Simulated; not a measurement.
# NbF6Rb2, a composed functional: a self-consistent calculation at fixed positions

Program: an electronic-structure code (development build), plane waves with its own PAW datasets. The cell is strained, with displaced atoms. It was generated, and needn't be a real material.

## Input

Lengths are in Å, energies in eV and positions fractional. Keys for the starting density, mixing and convergence are left out.

```yaml
crystal:
  lattice:
    - [3.032773, 5.265865, -0.005921]
    - [-3.030829, 5.264743, -0.013195]
    - [0.005752, -0.008727, 4.808283]
  atoms:
    - { symbol: Nb, position: [0.996381, 0.018017, 0.001761] }
    - { symbol: F, position: [0.146978, 0.684086, 0.212988] }
    - { symbol: F, position: [0.167749, 0.158316, 0.20206] }
    - { symbol: F, position: [0.687052, 0.150628, 0.192143] }
    - { symbol: F, position: [0.858029, 0.296925, 0.791347] }
    - { symbol: F, position: [0.314612, 0.836715, 0.789065] }
    - { symbol: F, position: [0.844273, 0.838789, 0.803521] }
    - { symbol: Rb, position: [0.322334, 0.345493, 0.666896] }
    - { symbol: Rb, position: [0.670418, 0.667605, 0.334791] }
kpoints:
  mp_grid: { grid: [4, 4, 4], shift: [0.5, 0.5, 0.0] }
magnetization:
  spin_polarized: false
scf:
  occupations: { method: fermi_dirac, width: 0.0648 }
  lower_state_search: "off"
hamiltonian:
  pseudopotentials: { kind: paw }
  xc: { exchange: { pbe: 0.88, rpw86: 0.12 }, correlation: lyp }
basis:
  ecutwfc: 420
```

## Result

- Free energy: -15968.8245 eV per cell, -1774.3138 eV per atom (its zero depends on the PAW datasets)
- Energy extrapolated to zero smearing: -15968.7583 eV per cell
- Valence electrons: 73
- k-points at the start of the run: 32
- Spin: not polarised

Electrons near each atom are the smooth valence density's integral over a sphere (radii in Å: Nb 1.40, F 0.96, Rb 1.40). The spheres may overlap, only waves up to 11 Å⁻¹ are summed, and the values aren't ionic charges.

| Atom | Electrons |
|---|---|
| Nb 1 | 12.54 |
| F 2 | 6.72 |
| F 3 | 6.76 |
| F 4 | 6.77 |
| F 5 | 6.82 |
| F 6 | 6.74 |
| F 7 | 6.74 |
| Rb 8 | 7.44 |
| Rb 9 | 7.44 |

Long-wave Fourier components of the smooth valence density, as its integral over the cell times exp(-iG·r), in electrons:

| h k l | d, Å | Re | Im |
|---|---|---|---|
| 1 1 0 | 5.265 | 11.5 | 0.05 |
| 1 0 0 | 5.256 | 13.6 | -0.35 |
| 0 1 0 | 5.254 | 12.5 | -0.60 |
| 0 0 1 | 4.808 | 14.1 | 0.02 |
| 1 1 -1 | 3.557 | 10.6 | -1.09 |
| 0 1 -1 | 3.554 | 14.2 | -1.46 |
| 1 0 1 | 3.548 | 11.8 | 1.35 |
| 1 0 -1 | 3.547 | 12.9 | 0.65 |
| 1 1 1 | 3.544 | 13.6 | 1.25 |
| 0 1 1 | 3.540 | 12.4 | -1.58 |
| 2 1 0 | 3.038 | 4.37 | 0.30 |
| 1 2 0 | 3.037 | 4.36 | -1.97 |
| 1 -1 0 | 3.032 | 4.82 | 2.22 |
| 2 2 0 | 2.633 | -12.4 | -1.25 |

This state isn't known to be the ground state.
